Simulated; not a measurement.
# Ni12Ce3Cd3, PBE: a self-consistent calculation at fixed positions

Program: an electronic-structure code (development build), plane waves with its own PAW datasets. The cell is a slab in vacuum. It was generated, and needn't be a real material.

## Input

Lengths are in Å, energies in eV and positions fractional. Keys for the starting density, mixing and convergence are left out.

```yaml
crystal:
  lattice:
    - [9.050388, 0.0, 0.0]
    - [1.422641, -4.917962, 0.0]
    - [0.0, 0.0, 14.186187]
  atoms:
    - { symbol: Ni, position: [0.538739, 0.305178, 0.021775] }
    - { symbol: Ni, position: [0.124725, 0.025368, 0.184591] }
    - { symbol: Ni, position: [0.64474, 0.750714, 0.335547] }
    - { symbol: Ni, position: [0.294028, 0.667082, 0.11403] }
    - { symbol: Ni, position: [0.83835, 0.405218, 0.26946] }
    - { symbol: Ni, position: [0.401979, 0.149877, 0.401936] }
    - { symbol: Ni, position: [0.331288, 0.213554, 0.095017] }
    - { symbol: Ni, position: [0.863775, 0.948858, 0.25831] }
    - { symbol: Ni, position: [0.413069, 0.657482, 0.414116] }
    - { symbol: Ni, position: [0.806599, 0.151706, 0.114862] }
    - { symbol: Ni, position: [0.379527, 0.90152, 0.272921] }
    - { symbol: Ni, position: [0.925866, 0.630065, 0.407913] }
    - { symbol: Ce, position: [0.004868, 0.577432, 0.098961] }
    - { symbol: Ce, position: [0.551878, 0.31773, 0.244371] }
    - { symbol: Ce, position: [0.100296, 0.038087, 0.407444] }
    - { symbol: Cd, position: [0.612376, 0.783917, 0.125725] }
    - { symbol: Cd, position: [0.170943, 0.461254, 0.290666] }
    - { symbol: Cd, position: [0.735953, 0.217851, 0.43618] }
kpoints:
  mp_grid: { grid: [2, 4, 1], shift: [0.0, 0.5, 0.0] }
magnetization:
  spin_polarized: false
scf:
  occupations: { method: fermi_dirac }
  lower_state_search: "off"
hamiltonian:
  pseudopotentials: { kind: paw }
  xc: pbe
basis:
  ecutwfc: 420
```

## Result

- Free energy: -114561.4109 eV per cell, -6364.5228 eV per atom (its zero depends on the PAW datasets)
- Energy extrapolated to zero smearing: -114560.8932 eV per cell
- Valence electrons: 312
- k-points at the start of the run: 4
- Spin: not polarised

Electrons near each atom are the smooth valence density's integral over a sphere (radii in Å: Ni 1.38, Ce 1.40, Cd 1.40). The spheres may overlap, only waves up to 11 Å⁻¹ are summed, and the values aren't ionic charges.

| Atom | Electrons |
|---|---|
| Ni 1 | 17.19 |
| Ni 2 | 17.53 |
| Ni 3 | 17.57 |
| Ni 4 | 17.54 |
| Ni 5 | 17.69 |
| Ni 6 | 17.52 |
| Ni 7 | 17.48 |
| Ni 8 | 17.63 |
| Ni 9 | 17.44 |
| Ni 10 | 17.47 |
| Ni 11 | 17.68 |
| Ni 12 | 17.37 |
| Ce 13 | 9.34 |
| Ce 14 | 9.42 |
| Ce 15 | 9.37 |
| Cd 16 | 18.73 |
| Cd 17 | 18.85 |
| Cd 18 | 18.69 |

Long-wave Fourier components of the smooth valence density, as the integral over the cell of the density times exp(-iG·r), in electrons:

| h k l | d, Å | Re | Im |
|---|---|---|---|
| 0 0 1 | 14.186 | -2.30 | -214 |
| 1 0 0 | 8.694 | -26.2 | 6.11 |
| 1 0 1 | 7.413 | -8.76 | -6.97 |
| 1 0 -1 | 7.413 | -12.5 | -16.2 |
| 0 0 2 | 7.093 | -28.2 | 8.53 |
| 1 0 2 | 5.496 | -41.9 | -2.19 |
| 1 0 -2 | 5.496 | -15.6 | 4.83 |
| 0 1 0 | 4.918 | 8.01 | -8.48 |
| 1 1 0 | 4.904 | 4.25 | 0.72 |
| 0 0 3 | 4.729 | 8.85 | -68.5 |
| 0 1 1 | 4.647 | 11.9 | -27.0 |
| 0 1 -1 | 4.647 | -2.81 | -4.04 |
| 1 1 1 | 4.635 | -1.84 | 21.6 |
| 1 1 -1 | 4.635 | 25.0 | 11.4 |

This state isn't known to be the ground state. Spin polarisation was switched off, and a magnetic state may lie much lower.
